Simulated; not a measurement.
# Ce2SrSi2, r2SCAN: a self-consistent calculation at fixed positions

Program: an electronic-structure code (development build), plane waves with its own PAW datasets. The cell is a known structure type with other elements put in, at an estimated volume. It was generated, and needn't be a real material.

## Input

Lengths are in Å, energies in eV and positions fractional. Keys for the starting density, mixing and convergence are left out.

```yaml
crystal:
  lattice:
    - [0.0, 4.738983, 0.0]
    - [4.738983, 0.0, 0.0]
    - [2.369492, 2.369492, -5.498088]
  atoms:
    - { symbol: Ce, position: [0.75, 0.25, 0.5] }
    - { symbol: Ce, position: [0.25, 0.75, 0.5] }
    - { symbol: Sr, position: [0.0, 0.0, 0.0] }
    - { symbol: Si, position: [0.363, 0.363, 0.274] }
    - { symbol: Si, position: [0.637, 0.637, 0.726] }
kpoints:
  mp_grid: { grid: [4, 4, 4], shift: [0.0, 0.0, 0.5] }
magnetization:
  spin_polarized: false
scf:
  occupations: { method: fermi_dirac, width: 0.0218 }
  lower_state_search: standard
hamiltonian:
  pseudopotentials: { kind: paw }
  xc: r2scan
basis:
  ecutwfc: 500
```

## Result

- Free energy: -18011.9569 eV per cell, -3602.3914 eV per atom (its zero depends on the PAW datasets)
- Energy extrapolated to zero smearing: -18011.9516 eV per cell
- Valence electrons: 42
- k-points at the start of the run: 11
- Spin: not polarised

Electrons near each atom are the smooth valence density's integral over a sphere (radii in Å: Ce 1.40, Sr 1.40, Si 1.40). The spheres may overlap, only waves up to 11 Å⁻¹ are summed, and the values aren't ionic charges.

| Atom | Electrons |
|---|---|
| Ce 1 | 9.69 |
| Ce 2 | 9.69 |
| Sr 3 | 8.03 |
| Si 4 | 3.58 |
| Si 5 | 3.58 |

Long-wave Fourier components of the smooth valence density, as its integral over the cell times exp(-iG·r), in electrons:

| h k l | d, Å | Re | Im |
|---|---|---|---|
| 0 0 1 | 5.498 | -11.1 | 0.00 |
| 0 1 1 | 4.352 | 3.48 | 0.00 |
| 1 0 1 | 4.352 | 3.48 | 0.00 |
| 0 1 0 | 4.352 | 3.48 | 0.00 |
| 1 0 0 | 4.352 | 3.48 | 0.00 |
| 1 1 1 | 3.351 | -2.59 | 0.00 |
| 1 -1 0 | 3.351 | -2.59 | 0.00 |
| 0 1 2 | 2.899 | 6.26 | 0.00 |
| 0 1 -1 | 2.899 | 6.26 | 0.00 |
| 1 0 2 | 2.899 | 6.26 | 0.00 |
| 1 0 -1 | 2.899 | 6.26 | 0.00 |
| 1 1 2 | 2.861 | 12.3 | 0.00 |
| 1 1 0 | 2.861 | 12.3 | 0.00 |
| 1 -1 1 | 2.861 | 12.3 | 0.00 |

This state isn't known to be the ground state.
